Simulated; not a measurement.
# IrRb2F6, PBE: a self-consistent calculation at fixed positions

Program: an electronic-structure code (development build), plane waves with its own PAW datasets. The cell is disordered. It was generated, and needn't be a real material.

## Input

Lengths are in Å, energies in eV and positions fractional. Keys for the starting density, mixing and convergence are left out.

```yaml
crystal:
  lattice:
    - [4.527556, 0.313801, -0.265016]
    - [-0.315001, 6.152799, 0.062377]
    - [-1.151199, 0.155999, 5.605693]
  atoms:
    - { symbol: Ir, position: [0.372811, 0.549193, 0.258133] }
    - { symbol: Rb, position: [0.939194, 0.849531, 0.50187] }
    - { symbol: Rb, position: [0.833855, 0.332297, 0.858541] }
    - { symbol: F, position: [0.942541, 0.417102, 0.341065] }
    - { symbol: F, position: [0.246063, 0.356397, 0.580506] }
    - { symbol: F, position: [0.890582, 0.741919, 0.032767] }
    - { symbol: F, position: [0.598026, 0.222137, 0.258469] }
    - { symbol: F, position: [0.415948, 0.014639, 0.830395] }
    - { symbol: F, position: [0.417139, 0.733329, 0.896925] }
kpoints:
  mp_grid: { grid: [4, 3, 3], shift: [0.5, 0.0, 0.0] }
magnetization:
  spin_polarized: false
scf:
  occupations: { method: fermi_dirac }
  lower_state_search: "off"
hamiltonian:
  pseudopotentials: { kind: paw }
  xc: pbe
basis:
  ecutwfc: 420
```

## Result

- Free energy: -23310.3991 eV per cell, -2590.0443 eV per atom (its zero depends on the PAW datasets)
- Energy extrapolated to zero smearing: -23310.2575 eV per cell
- Valence electrons: 77
- k-points at the start of the run: 18
- Spin: not polarised

Electrons near each atom are the smooth valence density's integral over a sphere (radii in Å: Ir 1.40, Rb 1.40, F 0.96). The spheres may overlap, only waves up to 11 Å⁻¹ are summed, and the values aren't ionic charges.

| Atom | Electrons |
|---|---|
| Ir 1 | 15.26 |
| Rb 2 | 7.48 |
| Rb 3 | 7.50 |
| F 4 | 6.60 |
| F 5 | 6.60 |
| F 6 | 6.58 |
| F 7 | 6.59 |
| F 8 | 6.54 |
| F 9 | 6.53 |

Long-wave Fourier components of the smooth valence density, as its integral over the cell times exp(-iG·r), in electrons:

| h k l | d, Å | Re | Im |
|---|---|---|---|
| 0 1 0 | 6.151 | -16.3 | 1.59 |
| 0 0 1 | 5.527 | 2.09 | -9.17 |
| 1 0 0 | 4.393 | -5.48 | -4.45 |
| 0 1 1 | 4.225 | 3.18 | 25.1 |
| 0 1 -1 | 4.006 | 4.45 | -7.15 |
| 1 0 -1 | 3.971 | -9.06 | 3.04 |
| 1 1 0 | 3.628 | 2.01 | 7.57 |
| 1 -1 0 | 3.525 | -4.75 | 5.02 |
| 1 -1 -1 | 3.353 | -12.1 | 0.29 |
| 1 1 -1 | 3.320 | -11.8 | 2.05 |
| 1 0 1 | 3.076 | -4.41 | 5.73 |
| 0 2 0 | 3.076 | -4.49 | 7.21 |
| 1 1 1 | 2.809 | 13.7 | -16.9 |
| 0 0 2 | 2.763 | -7.07 | 12.5 |

This state isn't known to be the ground state.
